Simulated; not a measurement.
# NiMo2Se4, a composed functional: a self-consistent calculation at fixed positions

Program: an electronic-structure code (development build), plane waves with its own PAW datasets. The cell is a known structure type with other elements put in, at an estimated volume. It was generated, and needn't be a real material.

## Input

Lengths are in Å, energies in eV and positions fractional. Keys for the starting density, mixing and convergence are left out.

```yaml
crystal:
  lattice:
    - [0.0, 3.47639, 0.0]
    - [6.543644, -1.738195, 0.0]
    - [2.801028, 0.0, -5.54509]
  atoms:
    - { symbol: Ni, position: [0.0, 0.0, 0.0] }
    - { symbol: Mo, position: [0.7408, 0.4816, 0.3049] }
    - { symbol: Mo, position: [0.2592, 0.5184, 0.6951] }
    - { symbol: Se, position: [0.6375, 0.275, 0.027] }
    - { symbol: Se, position: [0.3625, 0.725, 0.973] }
    - { symbol: Se, position: [0.1108, 0.2216, 0.5512] }
    - { symbol: Se, position: [0.8892, 0.7784, 0.4488] }
kpoints:
  mp_grid: { grid: [5, 3, 3], shift: [0.5, 0.0, 0.5] }
magnetization:
  spin_polarized: false
scf:
  occupations: { method: fermi_dirac }
  lower_state_search: "off"
hamiltonian:
  pseudopotentials: { kind: paw }
  xc:
    exchange: { pbe: { weight: 1.0, kappa: 0.634, mu: 0.1475 } }
    correlation: pbe
basis:
  ecutwfc: 420
```

## Result

- Free energy: -37340.0369 eV per cell, -5334.2910 eV per atom (its zero depends on the PAW datasets)
- Energy extrapolated to zero smearing: -37339.9612 eV per cell
- Valence electrons: 110
- k-points at the start of the run: 23
- Spin: not polarised

Electrons near each atom are the smooth valence density's integral over a sphere (radii in Å: Ni 1.38, Mo 1.40, Se 1.40). The spheres may overlap, only waves up to 11 Å⁻¹ are summed, and the values aren't ionic charges.

| Atom | Electrons |
|---|---|
| Ni 1 | 17.60 |
| Mo 2 | 12.87 |
| Mo 3 | 12.87 |
| Se 4 | 15.16 |
| Se 5 | 15.16 |
| Se 6 | 15.36 |
| Se 7 | 15.36 |

Long-wave Fourier components of the smooth valence density, as the integral over the cell of the density times exp(-iG·r), in electrons:

| h k l | d, Å | Re | Im |
|---|---|---|---|
| 0 1 0 | 5.841 | -6.14 | 0.00 |
| 0 0 1 | 5.545 | 9.61 | 0.00 |
| 0 1 1 | 5.424 | 16.6 | 0.00 |
| 0 1 -1 | 3.339 | 11.1 | 0.00 |
| 1 0 0 | 3.332 | 15.9 | 0.00 |
| 1 -1 0 | 3.332 | 15.9 | 0.00 |
| 0 2 1 | 3.260 | 14.8 | 0.00 |
| 0 1 2 | 3.105 | 6.61 | 0.00 |
| 1 0 1 | 3.033 | 5.96 | 0.00 |
| 1 -1 -1 | 3.033 | 5.96 | 0.00 |
| 0 2 0 | 2.920 | -12.3 | 0.00 |
| 0 0 2 | 2.772 | 38.2 | 0.00 |
| 0 2 2 | 2.712 | -34.8 | 0.00 |
| 1 0 -1 | 2.707 | -34.0 | 0.00 |

This state isn't known to be the ground state. Spin polarisation was switched off, and a magnetic state may lie much lower.
